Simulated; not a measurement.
# Gd2Cu2, r2SCAN: a self-consistent calculation at fixed positions

Program: an electronic-structure code (development build), plane waves with its own PAW datasets. The cell is a slab in vacuum. It was generated, and needn't be a real material.

## Input

Lengths are in Å, energies in eV and positions fractional. Keys for the starting density, mixing and convergence are left out.

```yaml
crystal:
  lattice:
    - [3.338957, 0.0, 0.0]
    - [-0.10965, -3.581108, 0.0]
    - [0.0, 0.0, 21.99415899]
  atoms:
    - { symbol: Gd, position: [0.497732, 0.448764, 0.44154066] }
    - { symbol: Gd, position: [0.398749, 0.476108, 0.61353376] }
    - { symbol: Cu, position: [0.940365, 0.028724, 0.38646624] }
    - { symbol: Cu, position: [0.035281, 0.932567, 0.52363775] }
kpoints:
  mp_grid: { grid: [5, 5, 1], shift: [0.5, 0.5, 0.0] }
magnetization:
  spin_polarized: false
scf:
  occupations: { method: fermi_dirac }
hamiltonian:
  pseudopotentials: { kind: paw }
  xc: r2scan
efield:
  axis: 3
  dipole_correction: true
  amplitude: 0.209
basis:
  ecutwfc: 500
```

## Result

- Free energy: -31937.1704 eV per cell, -7984.2926 eV per atom (its zero depends on the PAW datasets)
- Energy extrapolated to zero smearing: -31937.0594 eV per cell
- Valence electrons: 74
- k-points at the start of the run: 13
- Spin: not polarised

Electrons near each atom are the smooth valence density's integral over a sphere (radii in Å: Gd 1.40, Cu 1.40). The spheres may overlap, only waves up to 11 Å⁻¹ are summed, and the values aren't ionic charges.

| Atom | Electrons |
|---|---|
| Gd 1 | 16.05 |
| Gd 2 | 15.83 |
| Cu 3 | 18.53 |
| Cu 4 | 18.44 |

Long-wave Fourier components of the smooth valence density, as its integral over the cell times exp(-iG·r), in electrons:

| h k l | d, Å | Re | Im |
|---|---|---|---|
| 0 0 1 | 21.994 | -63.0 | -4.37 |
| 0 0 2 | 10.997 | 35.6 | 7.50 |
| 0 0 3 | 7.331 | -5.28 | -8.16 |
| 0 0 4 | 5.498 | -14.9 | 5.68 |
| 0 0 5 | 4.399 | 18.9 | -0.56 |
| 0 0 6 | 3.666 | -9.22 | -5.53 |
| 0 1 0 | 3.581 | 6.55 | -1.96 |
| 0 1 1 | 3.535 | -9.29 | -10.8 |
| 0 1 -1 | 3.535 | -3.29 | 12.1 |
| 0 1 2 | 3.405 | 11.1 | 17.4 |
| 0 1 -2 | 3.405 | 0.38 | -12.1 |
| 1 0 0 | 3.337 | 8.56 | -4.68 |
| 1 0 1 | 3.300 | 0.48 | -4.53 |
| 1 0 -1 | 3.300 | -16.4 | 13.2 |

This state isn't known to be the ground state.
